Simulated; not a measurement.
# Os4Se8, PBE: a self-consistent calculation at fixed positions

Program: an electronic-structure code (development build), plane waves with its own PAW datasets. The cell is a slab in vacuum. It was generated, and needn't be a real material.

## Input

Lengths are in Å, energies in eV and positions fractional. Keys for the starting density, mixing and convergence are left out.

```yaml
crystal:
  lattice:
    - [5.912798, 0.0, 0.0]
    - [0.248386, -8.373101, 0.0]
    - [0.0, 0.0, 22.32610942]
  atoms:
    - { symbol: Os, position: [0.021873, 0.456814, 0.57083113] }
    - { symbol: Os, position: [0.973831, 0.927841, 0.57336485] }
    - { symbol: Os, position: [0.489402, 0.158256, 0.48488587] }
    - { symbol: Os, position: [0.504845, 0.675413, 0.47800304] }
    - { symbol: Se, position: [0.348584, 0.920877, 0.52104773] }
    - { symbol: Se, position: [0.619874, 0.580275, 0.5741413] }
    - { symbol: Se, position: [0.13857, 0.560939, 0.47408849] }
    - { symbol: Se, position: [0.848858, 0.187125, 0.52882243] }
    - { symbol: Se, position: [0.624244, 0.441566, 0.4483777] }
    - { symbol: Se, position: [0.384038, 0.299618, 0.57596476] }
    - { symbol: Se, position: [0.8452, 0.819683, 0.48073015] }
    - { symbol: Se, position: [0.150598, 0.180789, 0.42403525] }
kpoints:
  mp_grid: { grid: [3, 2, 1], shift: [0.0, 0.0, 0.0] }
magnetization:
  spin_polarized: false
scf:
  occupations: { method: fermi_dirac }
hamiltonian:
  pseudopotentials: { kind: paw }
  xc: pbe
basis:
  ecutwfc: 420
efield:
  axis: 3
  dipole_correction: true
```

## Result

- Free energy: -89281.0934 eV per cell, -7440.0911 eV per atom (its zero depends on the PAW datasets)
- Energy extrapolated to zero smearing: -89280.9144 eV per cell
- Valence electrons: 192
- k-points at the start of the run: 4
- Spin: not polarised

Electrons near each atom are the smooth valence density's integral over a sphere (radii in Å: Os 1.40, Se 1.40). The spheres may overlap, only waves up to 11 Å⁻¹ are summed, and the values aren't ionic charges.

| Atom | Electrons |
|---|---|
| Os 1 | 14.67 |
| Os 2 | 14.67 |
| Os 3 | 15.02 |
| Os 4 | 15.34 |
| Se 5 | 15.31 |
| Se 6 | 15.05 |
| Se 7 | 15.09 |
| Se 8 | 15.16 |
| Se 9 | 15.30 |
| Se 10 | 15.05 |
| Se 11 | 15.17 |
| Se 12 | 14.87 |

Long-wave Fourier components of the smooth valence density, as the integral over the cell of the density times exp(-iG·r), in electrons:

| h k l | d, Å | Re | Im |
|---|---|---|---|
| 0 0 1 | 22.326 | -180 | 12.7 |
| 0 0 2 | 11.163 | 147 | -20.9 |
| 0 1 0 | 8.373 | -13.7 | -10.3 |
| 0 1 1 | 7.840 | 10.5 | 5.72 |
| 0 1 -1 | 7.840 | 12.8 | 10.3 |
| 0 0 3 | 7.442 | -102 | 21.9 |
| 0 1 2 | 6.698 | -4.87 | 1.03 |
| 0 1 -2 | 6.698 | -7.46 | -4.44 |
| 1 0 0 | 5.910 | -5.85 | -0.67 |
| 1 0 1 | 5.713 | 3.43 | 2.46 |
| 1 0 -1 | 5.713 | 9.83 | -2.59 |
| 0 0 4 | 5.582 | 54.2 | -15.4 |
| 0 1 3 | 5.562 | -1.35 | -6.96 |
| 0 1 -3 | 5.562 | -1.70 | -6.53 |

This state isn't known to be the ground state.
